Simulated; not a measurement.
# GeAg2Se4Ba, PBE: a self-consistent calculation at fixed positions

Program: an electronic-structure code (development build), plane waves with its own PAW datasets. The cell is a known structure type with other elements put in, at an estimated volume. It was generated, and needn't be a real material.

## Input

Lengths are in Å, energies in eV and positions fractional. Keys for the starting density, mixing and convergence are left out.

```yaml
crystal:
  lattice:
    - [-3.528805, 3.528805, 4.143297]
    - [3.528805, -3.528805, 4.143297]
    - [3.528805, 3.528805, -4.143297]
  atoms:
    - { symbol: Ge, position: [0.5, 0.5, 0.0] }
    - { symbol: Ag, position: [0.75, 0.25, 0.5] }
    - { symbol: Ag, position: [0.25, 0.75, 0.5] }
    - { symbol: Se, position: [0.5323, 0.5323, 0.3766] }
    - { symbol: Se, position: [0.4677, 0.8443, 0.0] }
    - { symbol: Se, position: [0.1557, 0.1557, 0.6234] }
    - { symbol: Se, position: [0.8443, 0.4677, 0.0] }
    - { symbol: Ba, position: [0.0, 0.0, 0.0] }
kpoints:
  mp_grid: { grid: [4, 4, 4], shift: [0.0, 0.0, 0.0] }
magnetization:
  spin_polarized: false
scf:
  occupations: { method: gaussian, width: 0.0825 }
  lower_state_search: "off"
hamiltonian:
  pseudopotentials: { kind: paw }
  xc: pbe
basis:
  ecutwfc: 420
```

## Result

- Free energy: -47307.3662 eV per cell, -5913.4208 eV per atom (its zero depends on the PAW datasets)
- Energy extrapolated to zero smearing: -47307.3658 eV per cell
- Valence electrons: 126
- k-points at the start of the run: 13
- Spin: not polarised

Electrons near each atom are the smooth valence density's integral over a sphere (radii in Å: Ge 1.40, Ag 1.40, Se 1.40, Ba 1.40). The spheres may overlap, only waves up to 11 Å⁻¹ are summed, and the values aren't ionic charges.

| Atom | Electrons |
|---|---|
| Ge 1 | 13.44 |
| Ag 2 | 18.02 |
| Ag 3 | 18.02 |
| Se 4 | 15.15 |
| Se 5 | 15.15 |
| Se 6 | 15.15 |
| Se 7 | 15.15 |
| Ba 8 | 7.34 |

Long-wave Fourier components of the smooth valence density, as the integral over the cell of the density times exp(-iG·r), in electrons:

| h k l | d, Å | Re | Im |
|---|---|---|---|
| 0 1 -1 | 5.373 | -17.1 | 0.00 |
| 0 1 0 | 5.373 | -17.1 | 0.00 |
| 1 0 0 | 5.373 | -17.1 | 0.00 |
| 1 0 -1 | 5.373 | -17.1 | 0.00 |
| 0 0 1 | 4.990 | -6.30 | 0.00 |
| 1 -1 0 | 4.990 | -6.30 | 0.00 |
| 1 1 -1 | 4.143 | -33.3 | 0.00 |
| 1 -1 1 | 3.529 | 8.59 | 0.00 |
| 1 -1 -1 | 3.529 | 8.59 | 0.00 |
| 0 2 -1 | 3.188 | 37.5 | 35.9 |
| 1 1 0 | 3.188 | 37.5 | -35.9 |
| 1 1 -2 | 3.188 | 37.5 | -35.9 |
| 2 0 -1 | 3.188 | 37.5 | 35.9 |
| 1 -2 1 | 2.950 | 0.29 | 23.3 |

This state isn't known to be the ground state.
